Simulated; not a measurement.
# Cl2Pt5S4P, LDA: a self-consistent calculation at fixed positions

Program: an electronic-structure code (development build), plane waves with its own PAW datasets. The cell is a known structure type with other elements put in, then strained and with its atoms displaced. It was generated, and needn't be a real material.

## Input

Lengths are in Å, energies in eV and positions fractional. Keys for the starting density, mixing and convergence are left out.

```yaml
crystal:
  lattice:
    - [-7.184171, -0.077517, 0.015078]
    - [-0.012736, -0.046633, 6.107772]
    - [0.051924, 5.342468, 3.012369]
  atoms:
    - { symbol: Cl, position: [0.508379, 0.291906, 0.655431] }
    - { symbol: Cl, position: [0.500699, 0.940088, 0.354088] }
    - { symbol: Pt, position: [0.782266, 0.67532, 0.397375] }
    - { symbol: Pt, position: [0.217643, 0.068083, 0.615976] }
    - { symbol: Pt, position: [0.215645, 0.679796, 0.37686] }
    - { symbol: Pt, position: [0.777226, 0.060926, 0.613774] }
    - { symbol: S, position: [0.996623, 0.111486, 0.291888] }
    - { symbol: S, position: [0.001967, 0.406169, 0.705239] }
    - { symbol: Pt, position: [0.494726, 0.393411, 0.995363] }
    - { symbol: S, position: [0.767557, 0.64205, 0.003578] }
    - { symbol: S, position: [0.223786, 0.650466, 0.99806] }
    - { symbol: P, position: [0.995998, 0.461503, 0.004394] }
kpoints:
  mp_grid: { grid: [3, 4, 4], shift: [0.0, 0.5, 0.0] }
magnetization:
  spin_polarized: false
scf:
  occupations: { method: cold, width: 0.0659 }
  lower_state_search: "off"
hamiltonian:
  pseudopotentials: { kind: paw }
  xc: lda
basis:
  ecutwfc: 420
```

## Result

- Free energy: -67512.4285 eV per cell, -5626.0357 eV per atom (its zero depends on the PAW datasets)
- Energy extrapolated to zero smearing: -67512.4275 eV per cell
- Valence electrons: 133
- k-points at the start of the run: 24
- Spin: not polarised

Electrons near each atom are the smooth valence density's integral over a sphere (radii in Å: Cl 1.28, Pt 1.40, S 1.32, P 1.39). The spheres may overlap, only waves up to 11 Å⁻¹ are summed, and the values aren't ionic charges.

| Atom | Electrons |
|---|---|
| Cl 1 | 6.20 |
| Cl 2 | 6.17 |
| Pt 3 | 16.83 |
| Pt 4 | 16.79 |
| Pt 5 | 16.80 |
| Pt 6 | 16.80 |
| S 7 | 5.54 |
| S 8 | 5.56 |
| Pt 9 | 16.80 |
| S 10 | 5.55 |
| S 11 | 5.57 |
| P 12 | 5.95 |

Long-wave Fourier components of the smooth valence density, as its integral over the cell times exp(-iG·r), in electrons:

| h k l | d, Å | Re | Im |
|---|---|---|---|
| 1 0 0 | 7.183 | 0.00 | 0.14 |
| 0 0 1 | 5.364 | -26.9 | 0.79 |
| 0 1 0 | 5.343 | -2.81 | 3.43 |
| 0 1 1 | 5.273 | -2.16 | 3.05 |
| 1 0 -1 | 4.343 | -13.3 | -0.86 |
| 1 1 0 | 4.316 | 5.85 | 10.3 |
| 1 -1 -1 | 4.265 | 5.57 | -10.9 |
| 1 -1 0 | 4.258 | 6.45 | -9.98 |
| 1 0 1 | 4.254 | -15.5 | -2.87 |
| 1 1 1 | 4.236 | 8.02 | 8.98 |
| 2 0 0 | 3.591 | -22.5 | -0.85 |
| 0 1 -1 | 3.107 | -45.8 | -22.0 |
| 0 1 2 | 3.066 | -44.7 | -21.6 |
| 0 2 1 | 3.054 | -4.07 | 44.1 |

This state isn't known to be the ground state.
